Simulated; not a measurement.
# F3V2Rb2, a composed functional: a self-consistent calculation at fixed positions

Program: an electronic-structure code (development build), plane waves with its own PAW datasets. The cell is a known structure type with other elements put in, at an estimated volume. It was generated, and needn't be a real material.

## Input

Lengths are in Å, energies in eV and positions fractional. Keys for the starting density, mixing and convergence are left out.

```yaml
crystal:
  lattice:
    - [2.94146508, 5.09476723, 0.0]
    - [-2.94146508, 5.09476723, 0.0]
    - [0.0, -3.39650781, 4.86571372]
  atoms:
    - { symbol: F, position: [0.0, 0.0, 0.5] }
    - { symbol: F, position: [0.5, 0.0, 0.5] }
    - { symbol: F, position: [0.0, 0.5, 0.5] }
    - { symbol: V, position: [0.2351, 0.2351, 0.7053] }
    - { symbol: V, position: [0.7649, 0.7649, 0.2947] }
    - { symbol: Rb, position: [0.0, 0.0, 0.0] }
    - { symbol: Rb, position: [0.5, 0.5, 0.5] }
kpoints:
  mp_grid: { grid: [4, 4, 4], shift: [0.0, 0.0, 0.0] }
magnetization:
  spin_polarized: false
scf:
  occupations: { method: fermi_dirac }
  lower_state_search: "off"
hamiltonian:
  pseudopotentials: { kind: paw }
  xc:
    exchange: { pbe: { weight: 1.0, kappa: 0.973, mu: 0.2102 } }
    correlation: lda
basis:
  ecutwfc: 420
```

## Result

- Free energy: -14933.3212 eV per cell, -2133.3316 eV per atom (its zero depends on the PAW datasets)
- Energy extrapolated to zero smearing: -14933.0880 eV per cell
- Valence electrons: 65
- k-points at the start of the run: 13
- Spin: not polarised

Electrons near each atom are the smooth valence density's integral over a sphere (radii in Å: F 0.96, V 1.40, Rb 1.40). The spheres may overlap, only waves up to 11 Å⁻¹ are summed, and the values aren't ionic charges.

| Atom | Electrons |
|---|---|
| F 1 | 6.77 |
| F 2 | 6.77 |
| F 3 | 6.77 |
| V 4 | 12.27 |
| V 5 | 12.27 |
| Rb 6 | 7.52 |
| Rb 7 | 7.52 |

Long-wave Fourier components of the smooth valence density, as its integral over the cell times exp(-iG·r), in electrons:

| h k l | d, Å | Re | Im |
|---|---|---|---|
| 0 0 1 | 4.866 | -24.6 | 0.00 |
| 0 1 0 | 4.810 | 8.21 | 0.00 |
| 1 0 0 | 4.810 | 8.21 | 0.00 |
| 1 1 -1 | 4.810 | 8.21 | 0.00 |
| 0 1 -1 | 4.178 | -14.4 | 0.00 |
| 1 0 -1 | 4.178 | -14.4 | 0.00 |
| 1 1 0 | 4.178 | -14.4 | 0.00 |
| 0 1 1 | 2.967 | 18.1 | 0.00 |
| 1 0 1 | 2.967 | 18.1 | 0.00 |
| 1 1 -2 | 2.967 | 18.1 | 0.00 |
| 1 2 -1 | 2.942 | 19.4 | 0.00 |
| 1 -1 0 | 2.942 | 19.4 | 0.00 |
| 2 1 -1 | 2.942 | 19.4 | 0.00 |
| 0 1 -2 | 2.533 | 11.5 | 0.00 |

This state isn't known to be the ground state.
